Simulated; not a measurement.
# Co4Pr4Al2, PBE: a self-consistent calculation at fixed positions

Program: an electronic-structure code (development build), plane waves with its own PAW datasets. The cell matches entry 8104102 of the Crystallography Open Database, at 0.971 times its volume per atom.

## Input

Lengths are in Å, energies in eV and positions fractional. Keys for the starting density, mixing and convergence are left out.

```yaml
crystal:
  lattice:
    - [4.7513946, 2.77754792, 0.0]
    - [4.7513946, -2.77754792, 0.0]
    - [1.84447207, 0.0, -7.45876351]
  atoms:
    - { symbol: Co, position: [0.28106, 0.99858, 0.99405] }
    - { symbol: Co, position: [0.00142, 0.71894, 0.50595] }
    - { symbol: Co, position: [0.71894, 0.00142, 0.00595] }
    - { symbol: Co, position: [0.99858, 0.28106, 0.49405] }
    - { symbol: Pr, position: [0.50019, 0.20831, 0.64571] }
    - { symbol: Pr, position: [0.79169, 0.49981, 0.85429] }
    - { symbol: Pr, position: [0.49981, 0.79169, 0.35429] }
    - { symbol: Pr, position: [0.20831, 0.50019, 0.14571] }
    - { symbol: Al, position: [0.1252, 0.8748, 0.75] }
    - { symbol: Al, position: [0.8748, 0.1252, 0.25] }
kpoints:
  mp_grid: { grid: [4, 4, 3], shift: [0.0, 0.0, 0.0] }
magnetization:
  spin_polarized: true
scf:
  occupations: { method: fermi_dirac }
hamiltonian:
  pseudopotentials: { kind: paw }
  xc: pbe
basis:
  ecutwfc: 420
```

## Result

- Free energy: -49321.0922 eV per cell, -4932.1092 eV per atom (its zero depends on the PAW datasets)
- Energy extrapolated to zero smearing: -49320.6355 eV per cell
- Valence electrons: 126
- k-points at the start of the run: 17
- Spin: collinear
- Total spin moment of the cell: about 7.5 μB

Electrons near each atom are the smooth valence density's integral over a sphere (radii in Å: Co 1.39, Pr 1.40, Al 1.40). The spheres may overlap, only waves up to 11 Å⁻¹ are summed, and the values aren't ionic charges. The spin moments are the program's own, from other spheres that don't overlap.

| Atom | Electrons | Spin moment, μB |
|---|---|---|
| Co 1 | 16.70 | -0.51 |
| Co 2 | 16.70 | -0.51 |
| Co 3 | 16.70 | -0.51 |
| Co 4 | 16.70 | -0.51 |
| Pr 5 | 10.52 | 2.04 |
| Pr 6 | 10.52 | 2.04 |
| Pr 7 | 10.52 | 2.04 |
| Pr 8 | 10.52 | 2.04 |
| Al 9 | 2.25 | 0.01 |
| Al 10 | 2.25 | 0.01 |

Long-wave Fourier components of the smooth valence density, as its integral over the cell times exp(-iG·r), in electrons:

| h k l | d, Å | Re | Im |
|---|---|---|---|
| 0 1 0 | 4.759 | 13.2 | 0.00 |
| 1 0 0 | 4.759 | 13.2 | 0.00 |
| 1 1 0 | 4.612 | -17.0 | 0.00 |
| 0 1 1 | 4.258 | 31.7 | 0.00 |
| 1 0 1 | 4.258 | -31.7 | 0.00 |
| 1 0 -1 | 3.804 | -13.2 | 0.00 |
| 0 1 -1 | 3.804 | 13.2 | 0.00 |
| 0 0 2 | 3.729 | 45.8 | 0.00 |
| 1 1 2 | 3.315 | 18.2 | 0.00 |
| 0 1 2 | 3.130 | 12.9 | 0.00 |
| 1 0 2 | 3.130 | 12.9 | 0.00 |
| 1 -1 0 | 2.777 | -15.0 | 0.00 |
| 0 1 -2 | 2.773 | 28.4 | 0.00 |
| 1 0 -2 | 2.773 | 28.4 | 0.00 |

This state isn't known to be the ground state. An open f shell has many self-consistent states, and a run often ends in a higher one.
